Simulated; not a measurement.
# CrHSiGa, PBE: a self-consistent calculation at fixed positions

Program: an electronic-structure code (development build), plane waves with its own PAW datasets. The cell is a known structure type with other elements put in, then strained and with its atoms displaced. It was generated, and needn't be a real material.

## Input

Lengths are in Å, energies in eV and positions fractional. Keys for the starting density, mixing and convergence are left out.

```yaml
crystal:
  lattice:
    - [3.66826, -0.012737, -0.054557]
    - [-1.845161, 3.159817, -0.030604]
    - [-0.066845, -0.081891, 4.464795]
  atoms:
    - { symbol: Cr, position: [0.003811, 0.009091, 0.997108] }
    - { symbol: H, position: [0.671259, 0.321661, 0.870857] }
    - { symbol: Si, position: [0.34328, 0.676123, 0.457456] }
    - { symbol: Ga, position: [0.676309, 0.362556, 0.535317] }
kpoints:
  mp_grid: { grid: [6, 6, 4], shift: [0.5, 0.0, 0.0] }
magnetization:
  spin_polarized: false
scf:
  occupations: { method: fermi_dirac }
  lower_state_search: "off"
hamiltonian:
  pseudopotentials: { kind: paw }
  xc: pbe
basis:
  ecutwfc: 420
```

## Result

- Free energy: -7807.3215 eV per cell, -1951.8304 eV per atom (its zero depends on the PAW datasets)
- Energy extrapolated to zero smearing: -7807.2140 eV per cell
- Valence electrons: 32
- k-points at the start of the run: 72
- Spin: not polarised

Electrons near each atom are the smooth valence density's integral over a sphere (radii in Å: Cr 1.40, H 0.66, Si 1.40, Ga 1.40). The spheres may overlap, only waves up to 11 Å⁻¹ are summed, and the values aren't ionic charges.

| Atom | Electrons |
|---|---|
| Cr 1 | 12.90 |
| H 2 | 0.71 |
| Si 3 | 3.96 |
| Ga 4 | 13.11 |

Long-wave Fourier components of the smooth valence density, as its integral over the cell times exp(-iG·r), in electrons:

| h k l | d, Å | Re | Im |
|---|---|---|---|
| 0 0 1 | 4.461 | -0.77 | 2.56 |
| 1 -1 0 | 3.180 | 5.00 | -7.75 |
| 1 0 0 | 3.159 | 4.46 | 7.69 |
| 0 1 0 | 3.152 | 2.69 | -7.14 |
| 1 0 -1 | 2.634 | 14.5 | -5.87 |
| 0 1 -1 | 2.620 | 12.0 | 5.94 |
| 1 -1 -1 | 2.599 | 9.48 | 7.64 |
| 1 -1 1 | 2.581 | 13.8 | 6.18 |
| 0 1 1 | 2.531 | 15.4 | 3.63 |
| 1 0 1 | 2.526 | 9.82 | -7.31 |
| 0 0 2 | 2.231 | 14.5 | -2.33 |
| 1 0 -2 | 1.861 | 1.34 | 3.80 |
| 0 1 -2 | 1.853 | 3.97 | -6.67 |
| 2 -1 0 | 1.833 | 12.7 | 0.41 |

This state isn't known to be the ground state.
